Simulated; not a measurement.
# NiO2, r2SCAN with spin-orbit coupling: a self-consistent calculation at fixed positions

Program: an electronic-structure code (development build), plane waves with its own PAW datasets. The cell is a known structure type with other elements put in, at an estimated volume. It was generated, and needn't be a real material.

## Input

Lengths are in Å, energies in eV and positions fractional. Keys for the starting density, mixing and convergence are left out.

```yaml
crystal:
  lattice:
    - [0.0, 2.362454, 2.362454]
    - [2.362454, 0.0, 2.362454]
    - [2.362454, 2.362454, 0.0]
  atoms:
    - { symbol: Ni, position: [0.0, 0.0, 0.0], spin: 2, spin_axis: [-0.5298, -0.6923, 0.48994] }
    - { symbol: O, position: [0.25, 0.25, 0.25] }
    - { symbol: O, position: [0.75, 0.75, 0.75] }
kpoints:
  mp_grid: { grid: [7, 7, 7], shift: [0.0, 0.0, 0.0] }
magnetization:
  noncollinear: true
  spin_orbit: true
scf:
  occupations: { method: gaussian, width: 0.0565 }
hamiltonian:
  pseudopotentials: { kind: paw_fr }
  xc: r2scan
basis:
  ecutwfc: 500
```

## Result

- Free energy: -6976.5747 eV per cell, -2325.5249 eV per atom (its zero depends on the PAW datasets)
- Energy extrapolated to zero smearing: -6976.5726 eV per cell
- Valence electrons: 30
- k-points at the start of the run: 172
- Spin: spinor wavefunctions
- Total spin moment of the cell: about (-1.2, -1.5, 1.1) μB

Electrons near each atom are the smooth valence density's integral over a sphere (radii in Å: Ni 1.38, O 0.95). The spheres may overlap, only waves up to 11 Å⁻¹ are summed, and the values aren't ionic charges. The spin moments are the program's own, under a smooth weight round each atom that overlaps its neighbours', so an atom can show some of a neighbour's spin and they needn't add up to the total.

| Atom | Electrons | Spin moment (x, y, z), μB |
|---|---|---|
| Ni 1 | 17.99 | -0.86, -1.12, 0.80 |
| O 2 | 5.57 | -0.23, -0.30, 0.22 |
| O 3 | 5.57 | -0.23, -0.30, 0.22 |

Long-wave Fourier components of the smooth valence density, as the integral over the cell of the density times exp(-iG·r), in electrons:

| h k l | d, Å | Re | Im |
|---|---|---|---|
| 0 0 1 | 2.728 | 12.8 | 0.00 |
| 0 1 0 | 2.728 | 12.8 | 0.00 |
| 1 0 0 | 2.728 | 12.8 | 0.00 |
| 1 1 1 | 2.728 | 12.8 | 0.00 |
| 0 1 1 | 2.362 | 4.48 | 0.00 |
| 1 0 1 | 2.362 | 4.48 | 0.00 |
| 1 1 0 | 2.362 | 4.48 | 0.00 |
| 0 1 -1 | 1.671 | 13.3 | 0.00 |
| 1 0 -1 | 1.671 | 13.3 | 0.00 |
| 1 1 2 | 1.671 | 13.3 | 0.00 |
| 1 2 1 | 1.671 | 13.3 | 0.00 |
| 1 -1 0 | 1.671 | 13.3 | 0.00 |
| 2 1 1 | 1.671 | 13.3 | 0.00 |
| 0 1 2 | 1.425 | 7.31 | 0.00 |

This state isn't known to be the ground state.
